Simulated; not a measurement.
# YAu, a composed functional: a self-consistent calculation at fixed positions

Program: an electronic-structure code (development build), plane waves with its own PAW datasets. The cell is a known structure type with other elements put in, at an estimated volume. It was generated, and needn't be a real material.

## Input

Lengths are in Å, energies in eV and positions fractional. Keys for the starting density, mixing and convergence are left out.

```yaml
crystal:
  lattice:
    - [3.589061, 0.0, 0.0]
    - [0.0, 3.589061, 0.0]
    - [0.0, 0.0, 3.589061]
  atoms:
    - { symbol: "Y", position: [0.5, 0.5, 0.5] }
    - { symbol: Au, position: [0.0, 0.0, 0.0] }
kpoints:
  mp_grid: { grid: [3, 3, 3], shift: [0, 0, 0] }
magnetization:
  spin_polarized: false
scf:
  occupations: { method: cold, width: 0.0239 }
hamiltonian:
  pseudopotentials: { kind: paw }
  xc:
    exchange: pbe
    correlation: pbe
    exx: [{ coeff: 0.355, omega: 0.836 }, { coeff: 0.109 }]
basis:
  ecutwfc: 420
```

## Result

The hybrid ran on the mesh above. Its free energy and density were then corrected to a 5×5×5 mesh, by adding the change that a PBE run showed between the two meshes.

- Free energy: -17005.5095 eV per cell, -8502.7547 eV per atom (its zero depends on the PAW datasets)
- Valence electrons: 30
- k-points at the start of the run: 4
- Spin: not polarised

Electrons near each atom are the smooth valence density's integral over a sphere (radii in Å: Y 1.40, Au 1.40). The spheres may overlap, only waves up to 11 Å⁻¹ are summed, and the values aren't ionic charges.

| Atom | Electrons |
|---|---|
| Y 1 | 8.80 |
| Au 2 | 17.93 |

Long-wave Fourier components of the smooth valence density, as its integral over the cell times exp(-iG·r), in electrons:

| h k l | d, Å | Re | Im |
|---|---|---|---|
| 0 0 1 | 3.589 | 7.27 | 0.00 |
| 0 1 0 | 3.589 | 7.27 | 0.00 |
| 1 0 0 | 3.589 | 7.27 | 0.00 |
| 0 1 1 | 2.538 | 14.0 | 0.00 |
| 0 1 -1 | 2.538 | 14.0 | 0.00 |
| 1 0 1 | 2.538 | 14.0 | 0.00 |
| 1 0 -1 | 2.538 | 14.0 | 0.00 |
| 1 1 0 | 2.538 | 14.0 | 0.00 |
| 1 -1 0 | 2.538 | 14.0 | 0.00 |
| 1 1 1 | 2.072 | 4.25 | 0.00 |
| 1 1 -1 | 2.072 | 4.25 | 0.00 |
| 1 -1 1 | 2.072 | 4.25 | 0.00 |
| 1 -1 -1 | 2.072 | 4.25 | 0.00 |
| 0 0 2 | 1.794 | 7.91 | 0.00 |

A later search on this cell and these settings reached a state 27 meV per atom lower, so the state above isn't the ground state.
